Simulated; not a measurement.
# Au4I8, PBE: a self-consistent calculation at fixed positions

Program: an electronic-structure code (development build), plane waves with its own PAW datasets. The cell is a known structure type with other elements put in, at an estimated volume. It was generated, and needn't be a real material.

## Input

Lengths are in Å, energies in eV and positions fractional. Keys for the starting density, mixing and convergence are left out.

```yaml
crystal:
  lattice:
    - [7.255478, 0.0, 0.0]
    - [0.0, 7.255478, 0.0]
    - [0.0, 0.0, 7.255478]
  atoms:
    - { symbol: Au, position: [0.0, 0.0, 0.0] }
    - { symbol: Au, position: [0.5, 0.0, 0.5] }
    - { symbol: Au, position: [0.5, 0.5, 0.0] }
    - { symbol: Au, position: [0.0, 0.5, 0.5] }
    - { symbol: I, position: [0.383, 0.383, 0.383] }
    - { symbol: I, position: [0.117, 0.617, 0.883] }
    - { symbol: I, position: [0.883, 0.117, 0.617] }
    - { symbol: I, position: [0.617, 0.883, 0.117] }
    - { symbol: I, position: [0.617, 0.617, 0.617] }
    - { symbol: I, position: [0.883, 0.383, 0.117] }
    - { symbol: I, position: [0.117, 0.883, 0.383] }
    - { symbol: I, position: [0.383, 0.117, 0.883] }
kpoints:
  mp_grid: { grid: [3, 3, 3], shift: [0.0, 0.0, 0.0] }
magnetization:
  spin_polarized: false
scf:
  occupations: { method: fermi_dirac }
  lower_state_search: "off"
hamiltonian:
  pseudopotentials: { kind: paw }
  xc: pbe
basis:
  ecutwfc: 420
```

## Result

- Free energy: -112696.6216 eV per cell, -9391.3851 eV per atom (its zero depends on the PAW datasets)
- Energy extrapolated to zero smearing: -112696.3830 eV per cell
- Valence electrons: 212
- k-points at the start of the run: 4
- Spin: not polarised

Electrons near each atom are the smooth valence density's integral over a sphere (radii in Å: Au 1.40, I 1.40). The spheres may overlap, only waves up to 11 Å⁻¹ are summed, and the values aren't ionic charges.

| Atom | Electrons |
|---|---|
| Au 1 | 17.63 |
| Au 2 | 17.63 |
| Au 3 | 17.63 |
| Au 4 | 17.63 |
| I 5 | 15.01 |
| I 6 | 15.01 |
| I 7 | 15.01 |
| I 8 | 15.01 |
| I 9 | 15.01 |
| I 10 | 15.01 |
| I 11 | 15.01 |
| I 12 | 15.01 |

Long-wave Fourier components of the smooth valence density, as its integral over the cell times exp(-iG·r), in electrons:

| h k l | d, Å | Re | Im |
|---|---|---|---|
| 1 1 1 | 4.189 | 17.3 | 0.00 |
| 1 1 -1 | 4.189 | 17.3 | 0.00 |
| 1 -1 1 | 4.189 | 17.3 | 0.00 |
| 1 -1 -1 | 4.189 | 17.3 | 0.00 |
| 0 0 2 | 3.628 | 63.3 | 0.00 |
| 0 2 0 | 3.628 | 63.3 | 0.00 |
| 2 0 0 | 3.628 | 63.3 | 0.00 |
| 0 2 1 | 3.245 | 57.3 | 0.00 |
| 0 2 -1 | 3.245 | -57.3 | 0.00 |
| 1 0 2 | 3.245 | 57.3 | 0.00 |
| 1 0 -2 | 3.245 | -57.3 | 0.00 |
| 2 1 0 | 3.245 | 57.3 | 0.00 |
| 2 -1 0 | 3.245 | -57.3 | 0.00 |
| 1 1 2 | 2.962 | -39.4 | 0.00 |

This state isn't known to be the ground state.
